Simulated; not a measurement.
# RbF3Pb, PBE with spin-orbit coupling: a self-consistent calculation at fixed positions

Program: an electronic-structure code (development build), plane waves with its own PAW datasets. The cell is a known structure type with other elements put in, at an estimated volume. It was generated, and needn't be a real material.

## Input

Lengths are in Å, energies in eV and positions fractional. Keys for the starting density, mixing and convergence are left out.

```yaml
crystal:
  lattice:
    - [4.778416, 0.0, 0.0]
    - [0.0, 4.778416, 0.0]
    - [0.0, 0.0, 4.778416]
  atoms:
    - { symbol: Rb, position: [0.5, 0.5, 0.5] }
    - { symbol: F, position: [0.5, 0.0, 0.0] }
    - { symbol: F, position: [0.0, 0.5, 0.0] }
    - { symbol: F, position: [0.0, 0.0, 0.5] }
    - { symbol: Pb, position: [0.0, 0.0, 0.0] }
kpoints:
  mp_grid: { grid: [4, 4, 4], shift: [0.0, 0.0, 0.0] }
magnetization:
  noncollinear: true
  spin_orbit: true
scf:
  occupations: { method: fermi_dirac }
hamiltonian:
  pseudopotentials: { kind: paw_fr }
  xc: pbe
basis:
  ecutwfc: 420
```

## Result

- Free energy: -17641.7058 eV per cell, -3528.3412 eV per atom (its zero depends on the PAW datasets)
- Energy extrapolated to zero smearing: -17641.7058 eV per cell
- Valence electrons: 44
- k-points at the start of the run: 10
- Spin: spinor wavefunctions, with every site's spin moment under 0.01 μB

Electrons near each atom are the smooth valence density's integral over a sphere (radii in Å: Rb 1.40, F 0.96, Pb 1.40). The spheres may overlap, only waves up to 11 Å⁻¹ are summed, and the values aren't ionic charges.

| Atom | Electrons |
|---|---|
| Rb 1 | 7.42 |
| F 2 | 6.67 |
| F 3 | 6.67 |
| F 4 | 6.67 |
| Pb 5 | 11.88 |

Long-wave Fourier components of the smooth valence density, as its integral over the cell times exp(-iG·r), in electrons:

| h k l | d, Å | Re | Im |
|---|---|---|---|
| 0 0 1 | 4.778 | 10.7 | 0.00 |
| 0 1 0 | 4.778 | 10.7 | 0.00 |
| 1 0 0 | 4.778 | 10.7 | 0.00 |
| 0 1 1 | 3.379 | 7.24 | 0.00 |
| 0 1 -1 | 3.379 | 7.24 | 0.00 |
| 1 0 1 | 3.379 | 7.24 | 0.00 |
| 1 0 -1 | 3.379 | 7.24 | 0.00 |
| 1 1 0 | 3.379 | 7.24 | 0.00 |
| 1 -1 0 | 3.379 | 7.24 | 0.00 |
| 1 1 1 | 2.759 | -12.7 | 0.00 |
| 1 1 -1 | 2.759 | -12.7 | 0.00 |
| 1 -1 1 | 2.759 | -12.7 | 0.00 |
| 1 -1 -1 | 2.759 | -12.7 | 0.00 |
| 0 0 2 | 2.389 | 22.8 | 0.00 |

This state isn't known to be the ground state.
